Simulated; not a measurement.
# Na5HfO6, PBE with spin-orbit coupling: a self-consistent calculation at fixed positions

Program: an electronic-structure code (development build), plane waves with its own PAW datasets. The cell is a crystal's, with a point defect. It was generated, and needn't be a real material.

## Input

Lengths are in Å, energies in eV and positions fractional. Keys for the starting density, mixing and convergence are left out.

```yaml
crystal:
  lattice:
    - [6.265408, -0.027302, -0.045686]
    - [-3.156348, 5.468841, -0.023766]
    - [-0.032822, -0.038666, 4.432496]
  atoms:
    - { symbol: Na, position: [0.300197, 0.99915, 0.006792] }
    - { symbol: Na, position: [0.705467, 0.694468, 0.991164] }
    - { symbol: Hf, position: [0.989563, 0.288153, 0.012771] }
    - { symbol: Na, position: [0.63813, 0.000945, 0.512706] }
    - { symbol: Na, position: [0.37236, 0.366759, 0.495404] }
    - { symbol: Na, position: [0.008253, 0.633454, 0.505403] }
    - { symbol: O, position: [0.018053, 0.014722, 0.662083] }
    - { symbol: O, position: [0.002572, 0.999276, 0.331085] }
    - { symbol: O, position: [0.333333, 0.673995, 0.179754] }
    - { symbol: O, position: [0.330639, 0.666796, 0.834679] }
    - { symbol: O, position: [0.666331, 0.332529, 0.175652] }
    - { symbol: O, position: [0.651064, 0.323996, 0.833945] }
kpoints:
  mp_grid: { grid: [4, 4, 4], shift: [0.0, 0.5, 0.5] }
magnetization:
  noncollinear: true
  spin_orbit: true
scf:
  occupations: { method: fermi_dirac, width: 0.0476 }
hamiltonian:
  pseudopotentials: { kind: paw_fr }
  xc: pbe
basis:
  ecutwfc: 420
```

## Result

- Free energy: -26571.5478 eV per cell, -2214.2956 eV per atom (its zero depends on the PAW datasets)
- Energy extrapolated to zero smearing: -26571.5354 eV per cell
- Valence electrons: 107
- k-points at the start of the run: 32
- Spin: spinor wavefunctions, with every site's spin moment under 0.01 μB

Electrons near each atom are the smooth valence density's integral over a sphere (radii in Å: Na 1.40, Hf 1.40, O 0.95). The spheres may overlap, only waves up to 11 Å⁻¹ are summed, and the values aren't ionic charges.

| Atom | Electrons |
|---|---|
| Na 1 | 8.60 |
| Na 2 | 8.52 |
| Hf 3 | 23.87 |
| Na 4 | 8.47 |
| Na 5 | 8.47 |
| Na 6 | 8.47 |
| O 7 | 5.70 |
| O 8 | 5.70 |
| O 9 | 5.63 |
| O 10 | 5.63 |
| O 11 | 5.66 |
| O 12 | 5.66 |

Long-wave Fourier components of the smooth valence density, as its integral over the cell times exp(-iG·r), in electrons:

| h k l | d, Å | Re | Im |
|---|---|---|---|
| 0 1 0 | 5.454 | -2.24 | -14.9 |
| 1 -1 0 | 5.454 | -4.31 | 13.0 |
| 1 0 0 | 5.412 | 14.7 | 0.42 |
| 0 0 1 | 4.432 | 17.8 | -1.40 |
| 0 1 -1 | 3.469 | -4.81 | -11.9 |
| 1 0 -1 | 3.465 | 8.06 | 3.38 |
| 1 -1 -1 | 3.446 | -8.44 | 9.85 |
| 1 -1 1 | 3.432 | -6.43 | 10.9 |
| 0 1 1 | 3.411 | -7.66 | -10.6 |
| 1 0 1 | 3.393 | 6.95 | -0.12 |
| 1 -2 0 | 3.157 | -2.13 | -4.39 |
| 1 1 0 | 3.133 | 7.35 | -11.3 |
| 2 -1 0 | 3.132 | 2.75 | 11.7 |
| 0 2 0 | 2.727 | -8.76 | 2.70 |

This state isn't known to be the ground state.
